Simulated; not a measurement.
# Os4Ge4Y4, a composed functional: a self-consistent calculation at fixed positions

Program: an electronic-structure code (development build), plane waves with its own PAW datasets. The cell is a known structure type with other elements put in, then strained and with its atoms displaced. It was generated, and needn't be a real material.

## Input

Lengths are in Å, energies in eV and positions fractional. Keys for the starting density, mixing and convergence are left out.

```yaml
crystal:
  lattice:
    - [7.25967, -0.171935, 0.013927]
    - [-0.100261, 4.084672, -0.150435]
    - [0.016155, -0.299257, 8.573747]
  atoms:
    - { symbol: Os, position: [0.15119, 0.23423, 0.098362] }
    - { symbol: Os, position: [0.381546, 0.752818, 0.578379] }
    - { symbol: Os, position: [0.640604, 0.284161, 0.425274] }
    - { symbol: Os, position: [0.871954, 0.744563, 0.975047] }
    - { symbol: Ge, position: [0.253483, 0.185609, 0.372579] }
    - { symbol: Ge, position: [0.222219, 0.715354, 0.86327] }
    - { symbol: Ge, position: [0.757993, 0.257345, 0.160537] }
    - { symbol: Ge, position: [0.689422, 0.751017, 0.629411] }
    - { symbol: "Y", position: [0.03052, 0.259078, 0.668094] }
    - { symbol: "Y", position: [0.49726, 0.779911, 0.164888] }
    - { symbol: "Y", position: [0.543928, 0.273379, 0.817601] }
    - { symbol: "Y", position: [0.980224, 0.732872, 0.300392] }
kpoints:
  mp_grid: { grid: [3, 5, 2], shift: [0.5, 0.0, 0.0] }
magnetization:
  spin_polarized: false
scf:
  occupations: { method: gaussian, width: 0.0549 }
  lower_state_search: "off"
hamiltonian:
  pseudopotentials: { kind: paw }
  xc: { exchange: pbe, correlation: pbe }
basis:
  ecutwfc: 420
```

## Result

- Free energy: -78113.8155 eV per cell, -6509.4846 eV per atom (its zero depends on the PAW datasets)
- Energy extrapolated to zero smearing: -78113.8035 eV per cell
- Valence electrons: 164
- k-points at the start of the run: 16
- Spin: not polarised

Electrons near each atom are the smooth valence density's integral over a sphere (radii in Å: Os 1.40, Ge 1.40, Y 1.40). The spheres may overlap, only waves up to 11 Å⁻¹ are summed, and the values aren't ionic charges.

| Atom | Electrons |
|---|---|
| Os 1 | 14.62 |
| Os 2 | 14.71 |
| Os 3 | 14.69 |
| Os 4 | 14.57 |
| Ge 5 | 13.10 |
| Ge 6 | 12.98 |
| Ge 7 | 13.32 |
| Ge 8 | 13.35 |
| Y 9 | 8.81 |
| Y 10 | 8.92 |
| Y 11 | 8.89 |
| Y 12 | 9.06 |

Long-wave Fourier components of the smooth valence density, as its integral over the cell times exp(-iG·r), in electrons:

| h k l | d, Å | Re | Im |
|---|---|---|---|
| 0 0 1 | 8.557 | -0.99 | -7.40 |
| 1 0 0 | 7.253 | -3.47 | 1.09 |
| 1 0 1 | 5.536 | 26.3 | -6.79 |
| 1 0 -1 | 5.530 | 18.7 | 7.01 |
| 0 0 2 | 4.279 | 3.34 | -9.82 |
| 0 1 0 | 4.074 | -0.89 | 0.95 |
| 0 1 -1 | 3.784 | 25.4 | 9.88 |
| 1 0 2 | 3.687 | 13.3 | 3.06 |
| 1 0 -2 | 3.683 | -14.8 | -0.91 |
| 1 -1 0 | 3.627 | -0.16 | -3.08 |
| 2 0 0 | 3.627 | -20.4 | -12.6 |
| 0 1 1 | 3.580 | -28.4 | -1.21 |
| 1 1 0 | 3.481 | -0.30 | -8.14 |
| 1 -1 1 | 3.419 | -10.4 | -4.82 |

This state isn't known to be the ground state.
